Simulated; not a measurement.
# ErS2Rb, PBE: a self-consistent calculation at fixed positions

Program: an electronic-structure code (development build), plane waves with its own PAW datasets. The cell is strained, with displaced atoms. It was generated, and needn't be a real material.

## Input

Lengths are in Å, energies in eV and positions fractional. Keys for the starting density, mixing and convergence are left out.

```yaml
crystal:
  lattice:
    - [3.987046, 0.023069, -0.087479]
    - [-1.973545, 3.484457, 0.009092]
    - [-0.17847, -2.406188, 7.800353]
  atoms:
    - { symbol: Er, position: [0.491684, 0.009697, 0.49185] }
    - { symbol: S, position: [0.214024, 0.458145, 0.696577] }
    - { symbol: S, position: [0.789999, 0.553092, 0.311083] }
    - { symbol: Rb, position: [0.011434, 0.009576, 0.003769] }
kpoints:
  mp_grid: { grid: [5, 5, 3], shift: [0.0, 0.0, 0.5] }
magnetization:
  spin_polarized: false
scf:
  occupations: { method: fermi_dirac }
  lower_state_search: "off"
hamiltonian:
  pseudopotentials: { kind: paw }
  xc: pbe
basis:
  ecutwfc: 420
```

## Result

- Free energy: -17164.0207 eV per cell, -4291.0052 eV per atom (its zero depends on the PAW datasets)
- Energy extrapolated to zero smearing: -17163.7345 eV per cell
- Valence electrons: 43
- k-points at the start of the run: 38
- Spin: not polarised

Electrons near each atom are the smooth valence density's integral over a sphere (radii in Å: Er 1.40, S 1.32, Rb 1.40). The spheres may overlap, only waves up to 11 Å⁻¹ are summed, and the values aren't ionic charges.

| Atom | Electrons |
|---|---|
| Er 1 | 19.95 |
| S 2 | 5.31 |
| S 3 | 5.39 |
| Rb 4 | 7.48 |

Long-wave Fourier components of the smooth valence density, as its integral over the cell times exp(-iG·r), in electrons:

| h k l | d, Å | Re | Im |
|---|---|---|---|
| 0 0 1 | 7.771 | -16.3 | -1.11 |
| 0 0 2 | 3.885 | 16.2 | 1.73 |
| 0 1 -1 | 3.466 | -10.3 | 1.56 |
| 1 -1 0 | 3.422 | -10.3 | -1.83 |
| 1 0 0 | 3.416 | -9.16 | -1.17 |
| 1 0 -1 | 3.376 | 13.9 | -0.29 |
| 0 1 0 | 3.330 | 14.1 | -1.01 |
| 1 -1 1 | 3.279 | 13.8 | 2.36 |
| 0 1 -2 | 3.023 | 23.6 | -2.35 |
| 1 -1 -1 | 3.002 | 23.6 | 1.18 |
| 1 0 1 | 2.926 | 22.4 | 0.92 |
| 1 0 -2 | 2.853 | -7.87 | 0.68 |
| 0 1 1 | 2.771 | -7.22 | -0.34 |
| 1 -1 2 | 2.735 | -6.92 | -3.21 |

This state isn't known to be the ground state.
